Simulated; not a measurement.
# YbB4Ru6, PBE: a self-consistent calculation at fixed positions

Program: an electronic-structure code (development build), plane waves with its own PAW datasets. The cell is a crystal's, with a point defect. It was generated, and needn't be a real material.

## Input

Lengths are in Å, energies in eV and positions fractional. Keys for the starting density, mixing and convergence are left out.

```yaml
crystal:
  lattice:
    - [2.730979, 4.885028, -0.020604]
    - [-2.756232, 4.886508, 3.120362]
    - [-0.051274, 0.003404, 6.188809]
  atoms:
    - { symbol: Yb, position: [0.007369, 0.003734, 0.007906] }
    - { symbol: B, position: [0.325489, 0.319306, 0.331839] }
    - { symbol: B, position: [0.339551, 0.335995, 0.82733] }
    - { symbol: B, position: [0.657966, 0.672163, 0.151698] }
    - { symbol: B, position: [0.705862, 0.639064, 0.657265] }
    - { symbol: Ru, position: [0.504918, 0.491506, 0.020699] }
    - { symbol: Ru, position: [0.510085, 0.483068, 0.5119] }
    - { symbol: Ru, position: [0.517966, 0.985925, 0.264833] }
    - { symbol: Ru, position: [0.486955, 0.009101, 0.738314] }
    - { symbol: Ru, position: [0.000159, 0.499804, 0.997541] }
    - { symbol: Ru, position: [0.009388, 0.478916, 0.523814] }
kpoints:
  mp_grid: { grid: [4, 4, 4], shift: [0.0, 0.5, 0.5] }
magnetization:
  spin_polarized: false
scf:
  occupations: { method: fermi_dirac }
  lower_state_search: "off"
hamiltonian:
  pseudopotentials: { kind: paw }
  xc: pbe
basis:
  ecutwfc: 420
```

## Result

- Free energy: -49689.7574 eV per cell, -4517.2507 eV per atom (its zero depends on the PAW datasets)
- Energy extrapolated to zero smearing: -49689.4762 eV per cell
- Valence electrons: 132
- k-points at the start of the run: 32
- Spin: not polarised

Electrons near each atom are the smooth valence density's integral over a sphere (radii in Å: Yb 1.40, B 1.15, Ru 1.40). The spheres may overlap, only waves up to 11 Å⁻¹ are summed, and the values aren't ionic charges.

| Atom | Electrons |
|---|---|
| Yb 1 | 21.96 |
| B 2 | 3.08 |
| B 3 | 3.02 |
| B 4 | 2.97 |
| B 5 | 3.18 |
| Ru 6 | 15.22 |
| Ru 7 | 15.25 |
| Ru 8 | 15.31 |
| Ru 9 | 15.31 |
| Ru 10 | 15.31 |
| Ru 11 | 15.48 |

Long-wave Fourier components of the smooth valence density, as its integral over the cell times exp(-iG·r), in electrons:

| h k l | d, Å | Re | Im |
|---|---|---|---|
| 0 1 1 | 5.227 | 20.5 | -0.79 |
| 0 0 1 | 5.155 | 18.3 | 0.54 |
| 1 1 0 | 4.885 | -10.4 | -1.58 |
| 1 0 0 | 4.767 | -9.46 | 0.04 |
| 0 1 0 | 4.767 | -9.97 | -4.11 |
| 1 0 -1 | 4.166 | 18.8 | -2.63 |
| 1 1 1 | 4.134 | 21.4 | -4.26 |
| 1 2 1 | 3.172 | 17.6 | -1.71 |
| 1 1 -1 | 3.153 | 18.1 | 2.25 |
| 1 -1 -1 | 3.120 | 14.4 | 2.16 |
| 0 1 2 | 3.094 | -36.5 | 2.84 |
| 1 0 1 | 3.076 | 19.8 | 0.97 |
| 0 2 1 | 2.845 | 16.9 | -3.14 |
| 0 1 -1 | 2.809 | 12.4 | 3.43 |

This state isn't known to be the ground state.
